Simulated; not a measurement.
# Nd2MgH6, r2SCAN +U: a self-consistent calculation at fixed positions

Program: an electronic-structure code (development build), plane waves with its own PAW datasets. The cell is a known structure type with other elements put in, at an estimated volume. It was generated, and needn't be a real material.

## Input

Lengths are in Å, energies in eV and positions fractional. Keys for the starting density, mixing and convergence are left out.

```yaml
crystal:
  lattice:
    - [5.34826426, 0.0, 0.0]
    - [-2.67413263, 4.63173609, 0.0]
    - [0.0, 0.0, 3.98274916]
  atoms:
    - { symbol: Nd, position: [0.3333, 0.6667, 0.2641] }
    - { symbol: Nd, position: [0.6667, 0.3333, 0.7359] }
    - { symbol: Mg, position: [0.0, 0.0, 0.0] }
    - { symbol: H, position: [0.8221, 0.1779, 0.243] }
    - { symbol: H, position: [0.8221, 0.6442, 0.243] }
    - { symbol: H, position: [0.3558, 0.1779, 0.243] }
    - { symbol: H, position: [0.1779, 0.8221, 0.757] }
    - { symbol: H, position: [0.6442, 0.8221, 0.757] }
    - { symbol: H, position: [0.1779, 0.3558, 0.757] }
kpoints:
  mp_grid: { grid: [4, 4, 5], shift: [0.0, 0.0, 0.5] }
magnetization:
  spin_polarized: true
scf:
  occupations: { method: fermi_dirac, width: 0.0133 }
hamiltonian:
  pseudopotentials: { kind: paw }
  xc: r2scan
  hubbard:
    projectors: all-electron-ortho-atomic
    sites: [{ species: Nd, l: f, u_eff: 5.04 }]
basis:
  ecutwfc: 500
```

## Result

- Free energy: -16716.4647 eV per cell, -1857.3850 eV per atom (its zero depends on the PAW datasets)
- Energy extrapolated to zero smearing: -16716.4647 eV per cell
- Valence electrons: 44
- k-points at the start of the run: 42 (the crystal's symmetry wasn't imposed)
- Spin: collinear
- Total spin moment of the cell: about 8.0 μB

Electrons near each atom are the smooth valence density's integral over a sphere (radii in Å: Nd 1.40, Mg 1.40, H 0.66). The spheres may overlap, only waves up to 11 Å⁻¹ are summed, and the values aren't ionic charges. The spin moments are the program's own, from other spheres that don't overlap.

| Atom | Electrons | Spin moment, μB |
|---|---|---|
| Nd 1 | 11.73 | 3.68 |
| Nd 2 | 11.73 | 3.68 |
| Mg 3 | 9.28 | 0.00 |
| H 4 | 0.69 | -0.01 |
| H 5 | 0.69 | -0.01 |
| H 6 | 0.69 | -0.01 |
| H 7 | 0.69 | -0.01 |
| H 8 | 0.69 | -0.01 |
| H 9 | 0.69 | -0.01 |

Long-wave Fourier components of the smooth valence density, as its integral over the cell times exp(-iG·r), in electrons:

| h k l | d, Å | Re | Im |
|---|---|---|---|
| 0 1 0 | 4.632 | -1.08 | 0.00 |
| 1 -1 0 | 4.632 | -1.09 | 0.00 |
| 1 0 0 | 4.632 | -1.08 | 0.00 |
| 0 0 1 | 3.983 | 6.65 | 0.00 |
| 0 1 1 | 3.020 | 17.9 | 0.00 |
| 0 1 -1 | 3.020 | -2.46 | 0.00 |
| 1 -1 1 | 3.020 | 17.9 | 0.00 |
| 1 -1 -1 | 3.020 | -2.46 | 0.00 |
| 1 0 1 | 3.020 | -2.46 | 0.00 |
| 1 0 -1 | 3.020 | 17.9 | 0.00 |
| 1 -2 0 | 2.674 | 17.1 | 0.00 |
| 1 1 0 | 2.674 | 17.1 | 0.00 |
| 2 -1 0 | 2.674 | 17.1 | 0.00 |
| 0 2 0 | 2.316 | -0.28 | 0.00 |

This state isn't known to be the ground state. An open f shell has many self-consistent states, and a run often ends in a higher one.
